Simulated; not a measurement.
# Ga2Tb, PBE: a self-consistent calculation at fixed positions

Program: an electronic-structure code (development build), plane waves with its own PAW datasets. The cell is a known structure type with other elements put in, then strained and with its atoms displaced. It was generated, and needn't be a real material.

## Input

Lengths are in Å, energies in eV and positions fractional. Keys for the starting density, mixing and convergence are left out.

```yaml
crystal:
  lattice:
    - [1.532375, 2.655041, 0.000842]
    - [1.532114, -2.65489, -0.001232]
    - [0.000913, -0.002809, -7.191752]
  atoms:
    - { symbol: Ga, position: [0.475382, 0.953118, 0.624847] }
    - { symbol: Ga, position: [0.973744, 0.575591, 0.326616] }
    - { symbol: Tb, position: [0.014628, 0.888994, 0.971489] }
kpoints:
  mp_grid: { grid: [7, 7, 3], shift: [0.0, 0.0, 0.0] }
magnetization:
  spin_polarized: false
scf:
  occupations: { method: fermi_dirac }
  lower_state_search: "off"
hamiltonian:
  pseudopotentials: { kind: paw }
  xc: pbe
basis:
  ecutwfc: 420
```

## Result

- Free energy: -17504.8817 eV per cell, -5834.9606 eV per atom (its zero depends on the PAW datasets)
- Energy extrapolated to zero smearing: -17504.5639 eV per cell
- Valence electrons: 45
- k-points at the start of the run: 74
- Spin: not polarised

Electrons near each atom are the smooth valence density's integral over a sphere (radii in Å: Ga 1.40, Tb 1.40). The spheres may overlap, only waves up to 11 Å⁻¹ are summed, and the values aren't ionic charges.

| Atom | Electrons |
|---|---|
| Ga 1 | 12.05 |
| Ga 2 | 12.05 |
| Tb 3 | 17.23 |

Long-wave Fourier components of the smooth valence density, as its integral over the cell times exp(-iG·r), in electrons:

| h k l | d, Å | Re | Im |
|---|---|---|---|
| 0 0 1 | 7.192 | 2.78 | 0.89 |
| 0 0 2 | 3.596 | 6.67 | 2.85 |
| 1 -1 0 | 2.655 | -7.80 | -11.3 |
| 1 0 0 | 2.654 | 10.4 | -0.89 |
| 0 1 0 | 2.654 | 8.62 | 13.1 |
| 1 -1 -1 | 2.491 | 19.4 | -6.79 |
| 0 1 1 | 2.490 | 5.80 | 16.1 |
| 1 0 -1 | 2.490 | 9.42 | 10.4 |
| 1 -1 1 | 2.490 | 11.7 | -4.14 |
| 1 0 1 | 2.490 | 13.9 | -11.6 |
| 0 1 -1 | 2.489 | 4.78 | -10.4 |
| 0 0 3 | 2.397 | 21.5 | 11.4 |
| 1 -1 -2 | 2.137 | 2.21 | -7.57 |
| 0 1 2 | 2.136 | 7.21 | -6.80 |

This state isn't known to be the ground state.
